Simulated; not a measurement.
# PtMn3, PBE: a self-consistent calculation at fixed positions

Program: an electronic-structure code (development build), plane waves with its own PAW datasets. The cell is strained, with displaced atoms. It was generated, and needn't be a real material.

## Input

Lengths are in Å, energies in eV and positions fractional. Keys for the starting density, mixing and convergence are left out.

```yaml
crystal:
  lattice:
    - [3.933332, 0.005597, -0.01107]
    - [0.005597, 3.914761, 0.027906]
    - [-0.01107, 0.027906, 3.925348]
  atoms:
    - { symbol: Pt, position: [0.037738, 0.969239, 0.999012] }
    - { symbol: Mn, position: [0.985824, 0.485719, 0.523261] }
    - { symbol: Mn, position: [0.488344, 0.021661, 0.499842] }
    - { symbol: Mn, position: [0.527774, 0.497831, 0.974278] }
kpoints:
  mp_grid: { grid: [5, 5, 5], shift: [0.0, 0.0, 0.5] }
magnetization:
  spin_polarized: false
scf:
  occupations: { method: fermi_dirac }
  lower_state_search: "off"
hamiltonian:
  pseudopotentials: { kind: paw }
  xc: pbe
basis:
  ecutwfc: 420
```

## Result

- Free energy: -24217.8881 eV per cell, -6054.4720 eV per atom (its zero depends on the PAW datasets)
- Energy extrapolated to zero smearing: -24217.7610 eV per cell
- Valence electrons: 63
- k-points at the start of the run: 63
- Spin: not polarised

Electrons near each atom are the smooth valence density's integral over a sphere (radii in Å: Pt 1.40, Mn 1.40). The spheres may overlap, only waves up to 11 Å⁻¹ are summed, and the values aren't ionic charges.

| Atom | Electrons |
|---|---|
| Pt 1 | 16.94 |
| Mn 2 | 14.38 |
| Mn 3 | 14.37 |
| Mn 4 | 14.39 |

Long-wave Fourier components of the smooth valence density, as the integral over the cell of the density times exp(-iG·r), in electrons:

| h k l | d, Å | Re | Im |
|---|---|---|---|
| 1 0 0 | 3.933 | 1.10 | -0.85 |
| 0 0 1 | 3.925 | 1.27 | 3.76 |
| 0 1 0 | 3.914 | 0.98 | -0.32 |
| 0 1 1 | 2.792 | 0.21 | 1.05 |
| 1 0 -1 | 2.786 | 0.68 | -0.75 |
| 1 1 0 | 2.779 | 0.21 | -3.17 |
| 1 -1 0 | 2.771 | -0.72 | -8.09 |
| 1 0 1 | 2.771 | -0.12 | -0.88 |
| 0 1 -1 | 2.752 | -0.12 | 6.97 |
| 1 -1 -1 | 2.279 | 31.5 | -3.21 |
| 1 1 1 | 2.274 | 32.9 | -0.53 |
| 1 1 -1 | 2.261 | 31.8 | -0.90 |
| 1 -1 1 | 2.249 | 31.6 | -2.84 |
| 2 0 0 | 1.967 | 26.7 | -2.94 |

This state isn't known to be the ground state. Spin polarisation was switched off, and a magnetic state may lie much lower.
